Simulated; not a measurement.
# LuTl2, r2SCAN: a self-consistent calculation at fixed positions

Program: an electronic-structure code (development build), plane waves with its own PAW datasets. The cell is a known structure type with other elements put in, at an estimated volume. It was generated, and needn't be a real material.

## Input

Lengths are in Å, energies in eV and positions fractional. Keys for the starting density, mixing and convergence are left out.

```yaml
crystal:
  lattice:
    - [4.982698, 0.0, 0.0]
    - [-2.491349, 4.315145, 0.0]
    - [0.0, 0.0, 3.569152]
  atoms:
    - { symbol: Lu, position: [0.0, 0.0, 0.0] }
    - { symbol: Tl, position: [0.3333, 0.6667, 0.5] }
    - { symbol: Tl, position: [0.6666, 0.3333, 0.5] }
kpoints:
  mp_grid: { grid: [4, 4, 5], shift: [0.0, 0.0, 0.0] }
magnetization:
  spin_polarized: false
scf:
  occupations: { method: fermi_dirac, width: 0.098 }
  lower_state_search: "off"
hamiltonian:
  pseudopotentials: { kind: paw }
  xc: r2scan
basis:
  ecutwfc: 500
```

## Result

- Free energy: -37661.0469 eV per cell, -12553.6823 eV per atom (its zero depends on the PAW datasets)
- Energy extrapolated to zero smearing: -37661.0185 eV per cell
- Valence electrons: 51
- k-points at the start of the run: 21
- Spin: not polarised

Electrons near each atom are the smooth valence density's integral over a sphere (radii in Å: Lu 1.40, Tl 1.40). The spheres may overlap, only waves up to 11 Å⁻¹ are summed, and the values aren't ionic charges.

| Atom | Electrons |
|---|---|
| Lu 1 | 22.74 |
| Tl 2 | 11.45 |
| Tl 3 | 11.45 |

Long-wave Fourier components of the smooth valence density, as its integral over the cell times exp(-iG·r), in electrons:

| h k l | d, Å | Re | Im |
|---|---|---|---|
| 0 1 0 | 4.315 | 10.9 | 0.00 |
| 1 0 0 | 4.315 | 10.9 | 0.00 |
| 1 -1 0 | 4.315 | 10.9 | 0.00 |
| 0 0 1 | 3.569 | 2.31 | 0.00 |
| 0 1 1 | 2.750 | 22.4 | 0.00 |
| 0 1 -1 | 2.750 | 22.4 | 0.00 |
| 1 0 1 | 2.750 | 22.4 | 0.00 |
| 1 0 -1 | 2.750 | 22.4 | 0.00 |
| 1 -1 1 | 2.750 | 22.4 | 0.00 |
| 1 -1 -1 | 2.750 | 22.4 | 0.00 |
| 1 1 0 | 2.491 | 26.2 | 0.00 |
| 1 -2 0 | 2.491 | 26.2 | 0.00 |
| 2 -1 0 | 2.491 | 26.2 | 0.01 |
| 0 2 0 | 2.158 | 9.26 | 0.00 |

This state isn't known to be the ground state.
